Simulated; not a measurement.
# Mo12P4, PBE: a self-consistent calculation at fixed positions

Program: an electronic-structure code (development build), plane waves with its own PAW datasets. The cell is a slab in vacuum. It was generated, and needn't be a real material.

## Input

Lengths are in Å, energies in eV and positions fractional. Keys for the starting density, mixing and convergence are left out.

```yaml
crystal:
  lattice:
    - [7.46474, 0.0, 0.0]
    - [0.853798, 7.552533, 0.0]
    - [0.0, 0.0, 15.861042]
  atoms:
    - { symbol: Mo, position: [0.919215, 0.066268, 0.132531] }
    - { symbol: Mo, position: [0.029391, 0.801825, 0.279195] }
    - { symbol: Mo, position: [0.958375, 0.791156, 0.061873] }
    - { symbol: Mo, position: [0.69359, 0.838293, 0.212557] }
    - { symbol: Mo, position: [0.881604, 0.500703, 0.191395] }
    - { symbol: Mo, position: [0.564755, 0.959358, 0.029993] }
    - { symbol: Mo, position: [0.968685, 0.364447, 0.00267] }
    - { symbol: Mo, position: [0.309127, 0.907606, 0.140774] }
    - { symbol: Mo, position: [0.173658, 0.181135, 0.257848] }
    - { symbol: Mo, position: [0.228853, 0.529907, 0.16112] }
    - { symbol: Mo, position: [0.589705, 0.614487, 0.054976] }
    - { symbol: Mo, position: [0.532535, 0.24399, 0.16198] }
    - { symbol: P, position: [0.243299, 0.206165, 0.100077] }
    - { symbol: P, position: [0.289361, 0.669287, 0.02085] }
    - { symbol: P, position: [0.596273, 0.550592, 0.21543] }
    - { symbol: P, position: [0.672419, 0.290956, 0.022507] }
kpoints:
  mp_grid: { grid: [3, 3, 1], shift: [0.5, 0.5, 0.0] }
magnetization:
  spin_polarized: false
scf:
  occupations: { method: fermi_dirac }
  lower_state_search: "off"
hamiltonian:
  pseudopotentials: { kind: paw }
  xc: pbe
basis:
  ecutwfc: 420
```

## Result

- Free energy: -62475.2721 eV per cell, -3904.7045 eV per atom (its zero depends on the PAW datasets)
- Energy extrapolated to zero smearing: -62474.8835 eV per cell
- Valence electrons: 188
- k-points at the start of the run: 5
- Spin: not polarised

Electrons near each atom are the smooth valence density's integral over a sphere (radii in Å: Mo 1.40, P 1.39). The spheres may overlap, only waves up to 11 Å⁻¹ are summed, and the values aren't ionic charges.

| Atom | Electrons |
|---|---|
| Mo 1 | 12.57 |
| Mo 2 | 12.26 |
| Mo 3 | 12.50 |
| Mo 4 | 12.48 |
| Mo 5 | 12.64 |
| Mo 6 | 12.41 |
| Mo 7 | 12.34 |
| Mo 8 | 12.58 |
| Mo 9 | 12.30 |
| Mo 10 | 12.46 |
| Mo 11 | 12.63 |
| Mo 12 | 12.51 |
| P 13 | 4.85 |
| P 14 | 4.69 |
| P 15 | 5.04 |
| P 16 | 4.70 |

Long-wave Fourier components of the smooth valence density, as its integral over the cell times exp(-iG·r), in electrons:

| h k l | d, Å | Re | Im |
|---|---|---|---|
| 0 0 1 | 15.861 | 104 | -118 |
| 0 0 2 | 7.931 | -11.3 | -87.1 |
| 0 1 0 | 7.553 | 4.99 | 13.9 |
| 1 0 0 | 7.418 | 14.6 | 6.72 |
| 0 1 1 | 6.819 | 8.92 | -1.04 |
| 0 1 -1 | 6.819 | -11.1 | 12.7 |
| 1 0 1 | 6.719 | -4.93 | -1.62 |
| 1 0 -1 | 6.719 | -0.05 | 24.2 |
| 1 1 0 | 5.617 | -12.6 | -1.96 |
| 0 1 2 | 5.469 | 0.87 | -2.48 |
| 0 1 -2 | 5.469 | -9.36 | 2.88 |
| 1 0 2 | 5.417 | -8.51 | 19.1 |
| 1 0 -2 | 5.417 | -15.9 | 5.39 |
| 1 1 1 | 5.295 | -0.10 | 2.30 |

This state isn't known to be the ground state.
